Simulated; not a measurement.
# Ga2Lu2Te2, HSE06: a self-consistent calculation at fixed positions

Program: an electronic-structure code (development build), plane waves with its own PAW datasets. The cell is a known structure type with other elements put in, at an estimated volume. It was generated, and needn't be a real material.

## Input

Lengths are in Å, energies in eV and positions fractional. Keys for the starting density, mixing and convergence are left out.

```yaml
crystal:
  lattice:
    - [4.447178, 0.0, 0.0]
    - [-2.223589, 3.851375, 0.0]
    - [-2.223589, 1.283792, 9.185795]
  atoms:
    - { symbol: Ga, position: [0.3911, 0.6089, 0.1733] }
    - { symbol: Ga, position: [0.6089, 0.3911, 0.8267] }
    - { symbol: Lu, position: [0.5, 0.5, 0.5] }
    - { symbol: Te, position: [0.1673, 0.8327, 0.5019] }
    - { symbol: Te, position: [0.8327, 0.1673, 0.4981] }
    - { symbol: Lu, position: [0.0, 0.0, 0.0] }
kpoints:
  mp_grid: { grid: [3, 3, 1], shift: [0, 0, 0] }
magnetization:
  spin_polarized: false
scf:
  occupations: { method: fermi_dirac, width: 0.1029 }
hamiltonian:
  pseudopotentials: { kind: paw }
  xc: hse06
basis:
  ecutwfc: 420
```

## Result

The hybrid ran on the mesh above. Its free energy and density were then corrected to a 5×5×2 mesh, by adding the change that a PBE run showed between the two meshes.

- Free energy: -50991.7556 eV per cell, -8498.6259 eV per atom (its zero depends on the PAW datasets)
- Valence electrons: 108
- k-points at the start of the run: 4
- Spin: not polarised

Electrons near each atom are the smooth valence density's integral over a sphere (radii in Å: Ga 1.40, Lu 1.40, Te 1.40). The spheres may overlap, only waves up to 11 Å⁻¹ are summed, and the values aren't ionic charges.

| Atom | Electrons |
|---|---|
| Ga 1 | 11.78 |
| Ga 2 | 11.78 |
| Lu 3 | 23.99 |
| Te 4 | 14.85 |
| Te 5 | 14.85 |
| Lu 6 | 22.71 |

Long-wave Fourier components of the smooth valence density, as its integral over the cell times exp(-iG·r), in electrons:

| h k l | d, Å | Re | Im |
|---|---|---|---|
| 0 0 1 | 9.186 | -18.5 | 0.00 |
| 0 0 2 | 4.593 | 54.0 | 0.00 |
| 1 0 0 | 3.814 | -4.91 | 0.00 |
| 1 -1 -1 | 3.814 | -4.94 | 0.00 |
| 0 1 0 | 3.814 | -4.91 | 0.00 |
| 1 0 -1 | 3.709 | 31.0 | 0.00 |
| 1 -1 0 | 3.709 | 31.0 | 0.00 |
| 0 1 1 | 3.709 | 31.0 | 0.00 |
| 1 0 1 | 3.362 | 8.93 | 0.00 |
| 1 -1 -2 | 3.362 | 8.89 | 0.00 |
| 0 1 -1 | 3.362 | 8.93 | 0.00 |
| 1 0 -2 | 3.157 | 27.7 | 0.00 |
| 1 -1 1 | 3.157 | 27.6 | 0.00 |
| 0 1 2 | 3.157 | 27.7 | 0.00 |

This state isn't known to be the ground state.
